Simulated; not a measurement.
# O8B4Ni2, a composed functional: a self-consistent calculation at fixed positions

Program: an electronic-structure code (development build), plane waves with its own PAW datasets. The cell is strained, with displaced atoms. It was generated, and needn't be a real material.

## Input

Lengths are in Å, energies in eV and positions fractional. Keys for the starting density, mixing and convergence are left out.

```yaml
crystal:
  lattice:
    - [4.657092, 2.710207, 0.171189]
    - [4.745014, -2.857398, -0.00198]
    - [1.337065, -0.153971, -4.066508]
  atoms:
    - { symbol: O, position: [0.528657, 0.815266, 0.018539] }
    - { symbol: O, position: [0.245499, 0.522126, 0.383099] }
    - { symbol: O, position: [0.480469, 0.241709, 0.967354] }
    - { symbol: O, position: [0.793461, 0.513404, 0.478484] }
    - { symbol: B, position: [0.879772, 0.716156, 0.35454] }
    - { symbol: B, position: [0.297552, 0.095461, 0.093105] }
    - { symbol: B, position: [0.070112, 0.291129, 0.605681] }
    - { symbol: B, position: [0.689666, 0.940017, 0.941297] }
    - { symbol: Ni, position: [0.378163, 0.616714, 0.771692] }
    - { symbol: Ni, position: [0.613202, 0.34737, 0.261137] }
    - { symbol: O, position: [0.945557, 0.7799, 0.008312] }
    - { symbol: O, position: [0.242759, 0.045688, 0.488073] }
    - { symbol: O, position: [0.034176, 0.271443, 0.968944] }
    - { symbol: O, position: [0.773607, 0.959674, 0.511193] }
kpoints:
  mp_grid: { grid: [4, 4, 5], shift: [0.0, 0.0, 0.5] }
magnetization:
  spin_polarized: false
scf:
  occupations: { method: fermi_dirac }
  lower_state_search: "off"
hamiltonian:
  pseudopotentials: { kind: paw }
  xc:
    exchange: { pbe: { weight: 1.0, kappa: 1.182, mu: 0.1174 } }
    correlation: lyp
basis:
  ecutwfc: 420
```

## Result

- Free energy: -16685.5187 eV per cell, -1191.8228 eV per atom (its zero depends on the PAW datasets)
- Energy extrapolated to zero smearing: -16685.3573 eV per cell
- Valence electrons: 96
- k-points at the start of the run: 42
- Spin: not polarised

Electrons near each atom are the smooth valence density's integral over a sphere (radii in Å: O 0.95, B 1.15, Ni 1.38). The spheres may overlap, only waves up to 11 Å⁻¹ are summed, and the values aren't ionic charges.

| Atom | Electrons |
|---|---|
| O 1 | 6.08 |
| O 2 | 5.73 |
| O 3 | 5.99 |
| O 4 | 6.04 |
| B 5 | 5.17 |
| B 6 | 4.86 |
| B 7 | 4.53 |
| B 8 | 6.09 |
| Ni 9 | 17.70 |
| Ni 10 | 18.33 |
| O 11 | 6.15 |
| O 12 | 5.91 |
| O 13 | 5.95 |
| O 14 | 5.81 |

Long-wave Fourier components of the smooth valence density, as its integral over the cell times exp(-iG·r), in electrons:

| h k l | d, Å | Re | Im |
|---|---|---|---|
| 0 1 0 | 4.748 | -15.7 | -2.05 |
| 1 0 0 | 4.704 | -18.9 | 0.53 |
| 1 1 0 | 4.492 | 15.5 | 5.68 |
| 0 0 1 | 4.084 | 2.79 | -3.70 |
| 1 1 1 | 3.594 | 2.77 | 2.95 |
| 0 1 1 | 3.479 | -13.7 | 2.20 |
| 1 0 1 | 3.248 | 10.6 | -1.42 |
| 1 0 -1 | 2.942 | -20.1 | -2.41 |
| 0 1 -1 | 2.817 | 18.2 | 0.41 |
| 1 -1 0 | 2.778 | 4.19 | 0.61 |
| 1 1 -1 | 2.658 | -6.33 | 1.22 |
| 1 2 0 | 2.648 | -21.3 | -3.83 |
| 2 1 0 | 2.625 | -23.4 | -6.53 |
| 1 2 1 | 2.592 | -25.6 | -3.82 |

This state isn't known to be the ground state.
